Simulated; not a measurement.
# KCdO6N3Pt, PBE: a self-consistent calculation at fixed positions

Program: an electronic-structure code (development build), plane waves with its own PAW datasets. The cell is a crystal's, with a point defect. It was generated, and needn't be a real material.

## Input

Lengths are in Å, energies in eV and positions fractional. Keys for the starting density, mixing and convergence are left out.

```yaml
crystal:
  lattice:
    - [4.05103, 2.302532, 3.142564]
    - [-4.127558, 2.307455, 3.234447]
    - [-0.034, -4.53243, 3.132669]
  atoms:
    - { symbol: K, position: [0.645544, 0.643566, 0.652055] }
    - { symbol: Cd, position: [0.116892, 0.106435, 0.108753] }
    - { symbol: O, position: [0.924962, 0.162444, 0.671202] }
    - { symbol: O, position: [0.680717, 0.939145, 0.174962] }
    - { symbol: O, position: [0.161082, 0.666033, 0.925141] }
    - { symbol: "N", position: [0.130318, 0.170929, 0.549477] }
    - { symbol: "N", position: [0.567262, 0.124245, 0.156368] }
    - { symbol: "N", position: [0.167425, 0.567137, 0.134542] }
    - { symbol: O, position: [0.321708, 0.163869, 0.691076] }
    - { symbol: O, position: [0.685882, 0.333101, 0.175852] }
    - { symbol: O, position: [0.161981, 0.679522, 0.329236] }
    - { symbol: Pt, position: [0.389732, 0.792849, 0.119368] }
kpoints:
  mp_grid: { grid: [3, 3, 3], shift: [0.0, 0.0, 0.5] }
magnetization:
  spin_polarized: false
scf:
  occupations: { method: fermi_dirac, width: 0.0903 }
  lower_state_search: "off"
hamiltonian:
  pseudopotentials: { kind: paw }
  xc: pbe
basis:
  ecutwfc: 420
```

## Result

- Free energy: -26852.2894 eV per cell, -2237.6908 eV per atom (its zero depends on the PAW datasets)
- Energy extrapolated to zero smearing: -26852.2257 eV per cell
- Valence electrons: 98
- k-points at the start of the run: 14
- Spin: not polarised

Electrons near each atom are the smooth valence density's integral over a sphere (radii in Å: K 1.40, Cd 1.40, O 0.95, N 1.02, Pt 1.40). The spheres may overlap, only waves up to 11 Å⁻¹ are summed, and the values aren't ionic charges.

| Atom | Electrons |
|---|---|
| K 1 | 7.81 |
| Cd 2 | 18.66 |
| O 3 | 5.74 |
| O 4 | 6.11 |
| O 5 | 6.11 |
| N 6 | 5.51 |
| N 7 | 5.83 |
| N 8 | 6.37 |
| O 9 | 5.79 |
| O 10 | 5.73 |
| O 11 | 6.14 |
| Pt 12 | 18.89 |

Long-wave Fourier components of the smooth valence density, as its integral over the cell times exp(-iG·r), in electrons:

| h k l | d, Å | Re | Im |
|---|---|---|---|
| 0 1 0 | 5.725 | 17.4 | 2.00 |
| 1 0 0 | 5.615 | 1.69 | -22.7 |
| 0 0 1 | 5.508 | 24.2 | -23.1 |
| 1 -1 0 | 4.088 | -2.19 | 9.44 |
| 0 1 -1 | 3.983 | 3.30 | 14.6 |
| 1 0 -1 | 3.979 | 6.69 | -16.2 |
| 0 1 1 | 3.956 | 15.3 | -2.78 |
| 1 1 0 | 3.933 | 9.25 | -21.3 |
| 1 0 1 | 3.886 | -9.71 | -9.71 |
| 1 -1 -1 | 3.303 | -14.2 | -11.0 |
| 1 -1 1 | 3.264 | -5.80 | 18.4 |
| 1 1 -1 | 3.234 | 6.66 | 3.40 |
| 1 1 1 | 3.169 | 7.43 | -12.3 |
| 0 2 0 | 2.862 | -14.2 | -27.5 |

This state isn't known to be the ground state.
